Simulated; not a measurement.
# Os6Hf10, r2SCAN: a self-consistent calculation at fixed positions

Program: an electronic-structure code (development build), plane waves with its own PAW datasets. The cell is a known structure type with other elements put in, at an estimated volume. It was generated, and needn't be a real material.

## Input

Lengths are in Å, energies in eV and positions fractional. Keys for the starting density, mixing and convergence are left out.

```yaml
crystal:
  lattice:
    - [0.0, 0.0, 5.277073]
    - [5.068766, -5.068766, 2.638536]
    - [5.068766, 5.068766, -2.638536]
  atoms:
    - { symbol: Os, position: [0.657, 0.5, 0.814] }
    - { symbol: Os, position: [0.157, 0.186, 0.5] }
    - { symbol: Os, position: [0.343, 0.5, 0.186] }
    - { symbol: Os, position: [0.843, 0.814, 0.5] }
    - { symbol: Os, position: [0.25, 0.0, 0.0] }
    - { symbol: Os, position: [0.75, 0.0, 0.0] }
    - { symbol: Hf, position: [0.219, 0.864, 0.302] }
    - { symbol: Hf, position: [0.083, 0.698, 0.864] }
    - { symbol: Hf, position: [0.781, 0.136, 0.698] }
    - { symbol: Hf, position: [0.917, 0.302, 0.136] }
    - { symbol: Hf, position: [0.281, 0.302, 0.864] }
    - { symbol: Hf, position: [0.417, 0.864, 0.698] }
    - { symbol: Hf, position: [0.719, 0.698, 0.136] }
    - { symbol: Hf, position: [0.583, 0.136, 0.302] }
    - { symbol: Hf, position: [0.75, 0.5, 0.5] }
    - { symbol: Hf, position: [0.25, 0.5, 0.5] }
kpoints:
  mp_grid: { grid: [4, 3, 3], shift: [0.5, 0.0, 0.0] }
magnetization:
  spin_polarized: false
scf:
  occupations: { method: fermi_dirac, width: 0.098 }
  lower_state_search: "off"
hamiltonian:
  pseudopotentials: { kind: paw }
  xc: r2scan
basis:
  ecutwfc: 500
```

## Result

- Free energy: -225720.0334 eV per cell, -14107.5021 eV per atom (its zero depends on the PAW datasets)
- Energy extrapolated to zero smearing: -225719.8110 eV per cell
- Valence electrons: 356
- k-points at the start of the run: 12
- Spin: not polarised

Electrons near each atom are the smooth valence density's integral over a sphere (radii in Å: Os 1.40, Hf 1.40). The spheres may overlap, only waves up to 11 Å⁻¹ are summed, and the values aren't ionic charges.

| Atom | Electrons |
|---|---|
| Os 1 | 15.25 |
| Os 2 | 15.25 |
| Os 3 | 15.25 |
| Os 4 | 15.25 |
| Os 5 | 15.43 |
| Os 6 | 15.43 |
| Hf 7 | 24.28 |
| Hf 8 | 24.28 |
| Hf 9 | 24.28 |
| Hf 10 | 24.28 |
| Hf 11 | 24.28 |
| Hf 12 | 24.28 |
| Hf 13 | 24.28 |
| Hf 14 | 24.28 |
| Hf 15 | 24.67 |
| Hf 16 | 24.67 |

Long-wave Fourier components of the smooth valence density, as its integral over the cell times exp(-iG·r), in electrons:

| h k l | d, Å | Re | Im |
|---|---|---|---|
| 0 0 1 | 7.168 | -4.51 | 0.00 |
| 0 1 0 | 7.168 | -4.51 | 0.00 |
| 0 1 1 | 5.069 | 12.8 | 0.00 |
| 0 1 -1 | 5.069 | 12.8 | 0.00 |
| 0 0 2 | 3.584 | -5.27 | 0.00 |
| 0 2 0 | 3.584 | -5.27 | 0.00 |
| 1 1 1 | 3.439 | -17.8 | 0.00 |
| 1 -1 -1 | 3.439 | 17.8 | 0.00 |
| 1 0 1 | 3.439 | 17.8 | 0.00 |
| 1 0 -2 | 3.439 | -17.8 | 0.00 |
| 1 1 -2 | 3.439 | 17.8 | 0.00 |
| 1 2 0 | 3.439 | 17.8 | 0.00 |
| 1 2 -1 | 3.439 | -17.8 | 0.00 |
| 1 -1 0 | 3.439 | -17.8 | 0.00 |

This state isn't known to be the ground state.
